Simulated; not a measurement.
# LuB2Mo3, PBE: a self-consistent calculation at fixed positions

Program: an electronic-structure code (development build), plane waves with its own PAW datasets. The cell is a known structure type with other elements put in, then strained and with its atoms displaced. It was generated, and needn't be a real material.

## Input

Lengths are in Å, energies in eV and positions fractional. Keys for the starting density, mixing and convergence are left out.

```yaml
crystal:
  lattice:
    - [5.23835, 0.03753, 0.020784]
    - [-2.586673, 4.55622, 0.015612]
    - [0.01272, 0.018377, 3.245534]
  atoms:
    - { symbol: Lu, position: [0.007922, 0.968778, 0.017258] }
    - { symbol: B, position: [0.289246, 0.669428, 0.964419] }
    - { symbol: B, position: [0.710643, 0.369297, 0.935341] }
    - { symbol: Mo, position: [0.538575, 0.071226, 0.574936] }
    - { symbol: Mo, position: [0.494757, 0.508112, 0.541993] }
    - { symbol: Mo, position: [0.030331, 0.44833, 0.442272] }
kpoints:
  mp_grid: { grid: [4, 4, 6], shift: [0.5, 0.0, 0.5] }
magnetization:
  spin_polarized: false
scf:
  occupations: { method: fermi_dirac }
  lower_state_search: "off"
hamiltonian:
  pseudopotentials: { kind: paw }
  xc: pbe
basis:
  ecutwfc: 420
```

## Result

- Free energy: -29908.7069 eV per cell, -4984.7845 eV per atom (its zero depends on the PAW datasets)
- Energy extrapolated to zero smearing: -29908.6465 eV per cell
- Valence electrons: 73
- k-points at the start of the run: 48
- Spin: not polarised

Electrons near each atom are the smooth valence density's integral over a sphere (radii in Å: Lu 1.40, B 1.15, Mo 1.40). The spheres may overlap, only waves up to 11 Å⁻¹ are summed, and the values aren't ionic charges.

| Atom | Electrons |
|---|---|
| Lu 1 | 23.14 |
| B 2 | 3.34 |
| B 3 | 3.71 |
| Mo 4 | 13.53 |
| Mo 5 | 13.38 |
| Mo 6 | 13.65 |

Long-wave Fourier components of the smooth valence density, as its integral over the cell times exp(-iG·r), in electrons:

| h k l | d, Å | Re | Im |
|---|---|---|---|
| 0 1 0 | 4.574 | 6.71 | -3.13 |
| 1 0 0 | 4.574 | 9.19 | -0.86 |
| 1 -1 0 | 4.518 | 8.28 | -1.46 |
| 0 0 1 | 3.245 | -2.60 | 2.17 |
| 1 0 1 | 2.662 | 20.0 | -9.99 |
| 0 1 1 | 2.661 | 22.4 | 8.85 |
| 1 1 0 | 2.652 | 12.8 | 5.46 |
| 1 -1 1 | 2.637 | 20.2 | -7.70 |
| 1 -1 -1 | 2.634 | 17.2 | -5.14 |
| 0 1 -1 | 2.633 | 20.2 | 6.50 |
| 1 0 -1 | 2.631 | 22.7 | 8.14 |
| 1 -2 0 | 2.619 | 9.09 | -16.1 |
| 2 -1 0 | 2.619 | 12.2 | -1.03 |
| 0 2 0 | 2.287 | 25.7 | 3.96 |

This state isn't known to be the ground state.
